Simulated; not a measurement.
# HfSi3, r2SCAN: a self-consistent calculation at fixed positions

Program: an electronic-structure code (development build), plane waves with its own PAW datasets. The cell is a known structure type with other elements put in, at an estimated volume, with no exact symmetry. It was generated, and needn't be a real material.

## Input

Lengths are in Å, energies in eV and positions fractional. Keys for the starting density, mixing and convergence are left out.

```yaml
crystal:
  lattice:
    - [0.01379354, 3.8612813, -0.02462066]
    - [3.81196987, 0.01379354, 0.00327639]
    - [1.90906874, 1.96618598, -4.50530142]
  atoms:
    - { symbol: Hf, position: [0.052384, 0.957762, 0.985103] }
    - { symbol: Si, position: [0.414611, 0.49646, 0.067057] }
    - { symbol: Si, position: [0.740292, 0.331215, 0.460206] }
    - { symbol: Si, position: [0.248961, 0.75611, 0.515213] }
kpoints:
  mp_grid: { grid: [5, 5, 4], shift: [0.5, 0.0, 0.0] }
magnetization:
  spin_polarized: false
scf:
  occupations: { method: fermi_dirac }
  lower_state_search: "off"
hamiltonian:
  pseudopotentials: { kind: paw }
  xc: r2scan
basis:
  ecutwfc: 500
```

## Result

- Free energy: -17649.0875 eV per cell, -4412.2719 eV per atom (its zero depends on the PAW datasets)
- Energy extrapolated to zero smearing: -17649.0607 eV per cell
- Valence electrons: 38
- k-points at the start of the run: 51
- Spin: not polarised

Electrons near each atom are the smooth valence density's integral over a sphere (radii in Å: Hf 1.40, Si 1.40). The spheres may overlap, only waves up to 11 Å⁻¹ are summed, and the values aren't ionic charges.

| Atom | Electrons |
|---|---|
| Hf 1 | 24.29 |
| Si 2 | 3.71 |
| Si 3 | 3.44 |
| Si 4 | 3.35 |

Long-wave Fourier components of the smooth valence density, as its integral over the cell times exp(-iG·r), in electrons:

| h k l | d, Å | Re | Im |
|---|---|---|---|
| 0 0 1 | 4.494 | 18.9 | 0.73 |
| 1 0 1 | 3.564 | 17.8 | -4.73 |
| 1 0 0 | 3.531 | 16.7 | -7.10 |
| 0 1 0 | 3.512 | 16.2 | 5.30 |
| 0 1 1 | 3.507 | 16.6 | 7.39 |
| 1 1 1 | 2.722 | 15.5 | 0.88 |
| 1 -1 0 | 2.703 | 12.6 | -9.14 |
| 1 0 2 | 2.382 | 13.6 | -2.08 |
| 0 1 -1 | 2.358 | 14.0 | 2.20 |
| 0 1 2 | 2.354 | 12.7 | 6.54 |
| 1 0 -1 | 2.353 | 12.8 | -6.23 |
| 1 1 2 | 2.337 | 15.2 | 1.63 |
| 1 -1 1 | 2.327 | 13.1 | -6.51 |
| 1 1 0 | 2.321 | 15.0 | -0.87 |

This state isn't known to be the ground state.
